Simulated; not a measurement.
# Se2CrK, PBE: a self-consistent calculation at fixed positions

Program: an electronic-structure code (development build), plane waves with its own PAW datasets. The cell matches entry 4004049 of the Crystallography Open Database, at 0.985 times its volume per atom.

## Input

Lengths are in Å, energies in eV and positions fractional. Keys for the starting density, mixing and convergence are left out.

```yaml
crystal:
  lattice:
    - [0.0, 3.78178, 0.0]
    - [3.27543, -1.89089, 0.0]
    - [-1.090242, 1.89089, -7.354434]
  atoms:
    - { symbol: Se, position: [0.77273, 0.72715, 0.18169] }
    - { symbol: Se, position: [0.22727, 0.27285, 0.81831] }
    - { symbol: Cr, position: [0.5, 0.0, 0.0] }
    - { symbol: K, position: [0.0, 0.5, 0.5] }
kpoints:
  mp_grid: { grid: [6, 6, 3], shift: [0.5, 0.5, 0.5] }
magnetization:
  spin_polarized: false
scf:
  occupations: { method: fermi_dirac }
  lower_state_search: "off"
hamiltonian:
  pseudopotentials: { kind: paw }
  xc: pbe
basis:
  ecutwfc: 420
```

## Result

- Free energy: -15855.6147 eV per cell, -3963.9037 eV per atom (its zero depends on the PAW datasets)
- Energy extrapolated to zero smearing: -15855.4991 eV per cell
- Valence electrons: 55
- k-points at the start of the run: 54
- Spin: not polarised

Electrons near each atom are the smooth valence density's integral over a sphere (radii in Å: Se 1.40, Cr 1.40, K 1.40). The spheres may overlap, only waves up to 11 Å⁻¹ are summed, and the values aren't ionic charges.

| Atom | Electrons |
|---|---|
| Se 1 | 15.08 |
| Se 2 | 15.08 |
| Cr 3 | 13.27 |
| K 4 | 7.91 |

Long-wave Fourier components of the smooth valence density, as its integral over the cell times exp(-iG·r), in electrons:

| h k l | d, Å | Re | Im |
|---|---|---|---|
| 0 0 1 | 7.354 | 17.5 | 0.00 |
| 0 0 2 | 3.677 | 0.22 | 0.00 |
| 0 1 0 | 3.240 | 1.16 | 0.00 |
| 1 0 0 | 3.240 | -1.18 | 0.00 |
| 1 -1 1 | 3.240 | -1.18 | 0.00 |
| 1 0 1 | 3.140 | 6.67 | 0.00 |
| 1 -1 0 | 3.140 | 6.67 | 0.00 |
| 0 1 -1 | 3.140 | -6.68 | 0.00 |
| 0 1 1 | 2.817 | 31.3 | 0.00 |
| 1 0 -1 | 2.816 | -31.3 | 0.00 |
| 1 -1 2 | 2.816 | -31.3 | 0.00 |
| 1 0 2 | 2.630 | 8.90 | 0.00 |
| 1 -1 -1 | 2.630 | 8.90 | 0.00 |
| 0 1 -2 | 2.630 | -8.89 | 0.00 |

This state isn't known to be the ground state.
